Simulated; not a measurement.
# Ca2Pd4, r2SCAN: a self-consistent calculation at fixed positions

Program: an electronic-structure code (development build), plane waves with its own PAW datasets. The cell is a known structure type with other elements put in, then strained and with its atoms displaced. It was generated, and needn't be a real material.

## Input

Lengths are in Å, energies in eV and positions fractional. Keys for the starting density, mixing and convergence are left out.

```yaml
crystal:
  lattice:
    - [0.038492, 3.954278, 3.772769]
    - [3.743146, 0.146564, 3.664697]
    - [3.730817, 3.833877, 0.158893]
  atoms:
    - { symbol: Ca, position: [0.01506, 0.976726, 0.009041] }
    - { symbol: Ca, position: [0.248615, 0.242796, 0.259565] }
    - { symbol: Pd, position: [0.623512, 0.625839, 0.604745] }
    - { symbol: Pd, position: [0.142385, 0.60908, 0.600799] }
    - { symbol: Pd, position: [0.648398, 0.602432, 0.128695] }
    - { symbol: Pd, position: [0.604157, 0.114099, 0.638633] }
kpoints:
  mp_grid: { grid: [4, 4, 4], shift: [0.0, 0.5, 0.5] }
magnetization:
  spin_polarized: false
scf:
  occupations: { method: gaussian, width: 0.032 }
  lower_state_search: "off"
hamiltonian:
  pseudopotentials: { kind: paw }
  xc: r2scan
basis:
  ecutwfc: 500
```

## Result

- Free energy: -31589.9592 eV per cell, -5264.9932 eV per atom (its zero depends on the PAW datasets)
- Energy extrapolated to zero smearing: -31589.9578 eV per cell
- Valence electrons: 92
- k-points at the start of the run: 32
- Spin: not polarised

Electrons near each atom are the smooth valence density's integral over a sphere (radii in Å: Ca 1.40, Pd 1.40). The spheres may overlap, only waves up to 11 Å⁻¹ are summed, and the values aren't ionic charges.

| Atom | Electrons |
|---|---|
| Ca 1 | 8.58 |
| Ca 2 | 8.57 |
| Pd 3 | 17.55 |
| Pd 4 | 17.57 |
| Pd 5 | 17.61 |
| Pd 6 | 17.60 |

Long-wave Fourier components of the smooth valence density, as the integral over the cell of the density times exp(-iG·r), in electrons:

| h k l | d, Å | Re | Im |
|---|---|---|---|
| 1 1 1 | 4.431 | -12.3 | -14.4 |
| 1 0 0 | 4.370 | -14.3 | 11.5 |
| 0 1 0 | 4.206 | -14.5 | 12.4 |
| 0 0 1 | 4.185 | -15.6 | 10.4 |
| 1 0 1 | 3.813 | 4.15 | -0.74 |
| 0 1 1 | 3.717 | 3.63 | 1.09 |
| 1 1 0 | 3.632 | -2.56 | -0.28 |
| 2 1 1 | 2.729 | 9.82 | -1.66 |
| 1 1 2 | 2.670 | 9.87 | 0.56 |
| 1 -1 0 | 2.654 | 9.59 | -2.70 |
| 1 2 1 | 2.616 | 9.59 | 1.36 |
| 1 0 -1 | 2.581 | 9.74 | 5.07 |
| 0 1 -1 | 2.541 | 9.55 | -3.58 |
| 2 1 2 | 2.338 | 17.3 | -17.0 |

This state isn't known to be the ground state.
